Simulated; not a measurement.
# Y2Pt4, r2SCAN: a self-consistent calculation at fixed positions

Program: an electronic-structure code (development build), plane waves with its own PAW datasets. The cell matches entry 1523663 of the Crystallography Open Database, at 1.013 times its volume per atom.

## Input

Lengths are in Å, energies in eV and positions fractional. Keys for the starting density, mixing and convergence are left out.

```yaml
crystal:
  lattice:
    - [0.0, 3.80407474, 3.80407474]
    - [3.80407474, 0.0, 3.80407474]
    - [3.80407474, 3.80407474, 0.0]
  atoms:
    - { symbol: "Y", position: [0.0, 0.0, 0.0] }
    - { symbol: "Y", position: [0.25, 0.25, 0.25] }
    - { symbol: Pt, position: [0.625, 0.625, 0.625] }
    - { symbol: Pt, position: [0.125, 0.625, 0.625] }
    - { symbol: Pt, position: [0.625, 0.625, 0.125] }
    - { symbol: Pt, position: [0.625, 0.125, 0.625] }
kpoints:
  mp_grid: { grid: [4, 4, 4], shift: [0.0, 0.0, 0.0] }
magnetization:
  spin_polarized: false
scf:
  occupations: { method: fermi_dirac }
  lower_state_search: "off"
hamiltonian:
  pseudopotentials: { kind: paw }
  xc: r2scan
basis:
  ecutwfc: 500
```

## Result

- Free energy: -57873.7825 eV per cell, -9645.6304 eV per atom (its zero depends on the PAW datasets)
- Energy extrapolated to zero smearing: -57873.7322 eV per cell
- Valence electrons: 94
- k-points at the start of the run: 8
- Spin: not polarised

Electrons near each atom are the smooth valence density's integral over a sphere (radii in Å: Y 1.40, Pt 1.40). The spheres may overlap, only waves up to 11 Å⁻¹ are summed, and the values aren't ionic charges.

| Atom | Electrons |
|---|---|
| Y 1 | 8.87 |
| Y 2 | 8.87 |
| Pt 3 | 17.20 |
| Pt 4 | 17.20 |
| Pt 5 | 17.20 |
| Pt 6 | 17.20 |

Long-wave Fourier components of the smooth valence density, as its integral over the cell times exp(-iG·r), in electrons:

| h k l | d, Å | Re | Im |
|---|---|---|---|
| 0 1 0 | 4.393 | -12.6 | 12.6 |
| 1 0 0 | 4.393 | -12.6 | 12.6 |
| 0 0 1 | 4.393 | -12.6 | 12.6 |
| 1 1 1 | 4.393 | -12.6 | -12.6 |
| 1 -1 0 | 2.690 | 8.96 | 0.00 |
| 0 1 -1 | 2.690 | 8.96 | 0.00 |
| 1 0 -1 | 2.690 | 8.96 | 0.00 |
| 1 2 1 | 2.690 | 8.96 | 0.00 |
| 2 1 1 | 2.690 | 8.96 | 0.00 |
| 1 1 2 | 2.690 | 8.96 | 0.00 |
| 0 1 2 | 2.294 | 14.9 | 14.9 |
| 0 2 1 | 2.294 | 14.9 | 14.9 |
| 1 0 2 | 2.294 | 14.9 | 14.9 |
| 1 1 -1 | 2.294 | 14.9 | -14.9 |

This state isn't known to be the ground state.
